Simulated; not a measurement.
# SiO3, r2SCAN: a self-consistent calculation at fixed positions

Program: an electronic-structure code (development build), plane waves with its own PAW datasets. The system is an isolated atom, molecule or cluster in a periodic box.

## Input

Lengths are in Å, energies in eV and positions fractional. Keys for the starting density, mixing and convergence are left out.

```yaml
crystal:
  lattice:
    - [10.451149, 0.0, 0.0]
    - [0.0, 10.451149, 0.0]
    - [0.0, 0.0, 10.451149]
  atoms:
    - { symbol: Si, position: [0.5, 0.5, 0.5] }
    - { symbol: O, position: [0.637577595, 0.5, 0.5] }
    - { symbol: O, position: [0.431211202, 0.619145692, 0.5] }
    - { symbol: O, position: [0.431211202, 0.380854308, 0.5] }
kpoints:
  mp_grid: { grid: [1, 1, 1], shift: [0.0, 0.0, 0.0] }
magnetization:
  spin_polarized: false
scf:
  occupations: { method: fermi_dirac }
  lower_state_search: "off"
hamiltonian:
  pseudopotentials: { kind: paw }
  xc: r2scan
basis:
  ecutwfc: 500
```

## Result

- Free energy: -2337.5011 eV per cell, -584.3753 eV per atom (its zero depends on the PAW datasets)
- Energy extrapolated to zero smearing: -2337.4882 eV per cell
- Valence electrons: 22
- k-points at the start of the run: 1
- Spin: not polarised

Electrons near each atom are the smooth valence density's integral over a sphere (radii in Å: Si 1.40, O 0.95). The spheres may overlap, only waves up to 11 Å⁻¹ are summed, and the values aren't ionic charges.

| Atom | Electrons |
|---|---|
| Si 1 | 8.98 |
| O 2 | 5.72 |
| O 3 | 5.72 |
| O 4 | 5.72 |

Long-wave Fourier components of the smooth valence density, as its integral over the cell times exp(-iG·r), in electrons:

| h k l | d, Å | Re | Im |
|---|---|---|---|
| 0 0 1 | 10.451 | -21.2 | 0.00 |
| 0 1 0 | 10.451 | -17.8 | 0.00 |
| 1 0 0 | 10.451 | -17.8 | -0.48 |
| 0 1 1 | 7.390 | 17.2 | 0.00 |
| 0 1 -1 | 7.390 | 17.2 | 0.00 |
| 1 0 1 | 7.390 | 17.2 | 0.47 |
| 1 0 -1 | 7.390 | 17.2 | 0.47 |
| 1 1 0 | 7.390 | 14.2 | -0.90 |
| 1 -1 0 | 7.390 | 14.2 | -0.90 |
| 1 1 1 | 6.034 | -13.7 | 0.87 |
| 1 1 -1 | 6.034 | -13.7 | 0.87 |
| 1 -1 1 | 6.034 | -13.7 | 0.87 |
| 1 -1 -1 | 6.034 | -13.7 | 0.87 |
| 0 0 2 | 5.226 | 18.9 | 0.00 |

This state isn't known to be the ground state.
